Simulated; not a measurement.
# BiKS2, PBEsol: a self-consistent calculation at fixed positions

Program: an electronic-structure code (development build), plane waves with its own PAW datasets. The cell matches entry 1559617 of the Crystallography Open Database, at 1.038 times its volume per atom.

## Input

Lengths are in Å, energies in eV and positions fractional. Keys for the starting density, mixing and convergence are left out.

```yaml
crystal:
  lattice:
    - [2.090498, 3.620843, 0.0]
    - [-2.090498, 3.620843, 0.0]
    - [0.0, -2.413895, 7.456559]
  atoms:
    - { symbol: Bi, position: [0.0, 0.0, 0.0] }
    - { symbol: K, position: [0.5, 0.5, 0.5] }
    - { symbol: S, position: [0.73773, 0.73773, 0.21319] }
    - { symbol: S, position: [0.26227, 0.26227, 0.78681] }
kpoints:
  mp_grid: { grid: [5, 5, 3], shift: [0.5, 0.5, 0.0] }
magnetization:
  spin_polarized: false
scf:
  occupations: { method: fermi_dirac }
  lower_state_search: "off"
hamiltonian:
  pseudopotentials: { kind: paw }
  xc: pbesol
basis:
  ecutwfc: 420
```

## Result

- Free energy: -15531.0784 eV per cell, -3882.7696 eV per atom (its zero depends on the PAW datasets)
- Energy extrapolated to zero smearing: -15531.0783 eV per cell
- Valence electrons: 36
- k-points at the start of the run: 24
- Spin: not polarised

Electrons near each atom are the smooth valence density's integral over a sphere (radii in Å: Bi 1.40, K 1.40, S 1.32). The spheres may overlap, only waves up to 11 Å⁻¹ are summed, and the values aren't ionic charges.

| Atom | Electrons |
|---|---|
| Bi 1 | 12.58 |
| K 2 | 7.84 |
| S 3 | 5.21 |
| S 4 | 5.21 |

Long-wave Fourier components of the smooth valence density, as the integral over the cell of the density times exp(-iG·r), in electrons:

| h k l | d, Å | Re | Im |
|---|---|---|---|
| 0 0 1 | 7.457 | 7.69 | 0.00 |
| 0 0 2 | 3.728 | 8.98 | 0.00 |
| 0 1 0 | 3.574 | 2.85 | 0.00 |
| 1 0 0 | 3.574 | 2.85 | 0.00 |
| 1 1 -1 | 3.574 | 2.85 | 0.00 |
| 0 1 -1 | 3.445 | 8.11 | 0.00 |
| 1 0 -1 | 3.445 | 8.11 | 0.00 |
| 1 1 0 | 3.445 | 8.11 | 0.00 |
| 0 1 1 | 3.039 | 18.2 | 0.00 |
| 1 0 1 | 3.039 | 18.2 | 0.00 |
| 1 1 -2 | 3.039 | 18.2 | 0.00 |
| 0 1 -2 | 2.815 | 0.83 | 0.00 |
| 1 0 -2 | 2.815 | 0.83 | 0.00 |
| 1 1 1 | 2.815 | 0.83 | 0.00 |

This state isn't known to be the ground state.
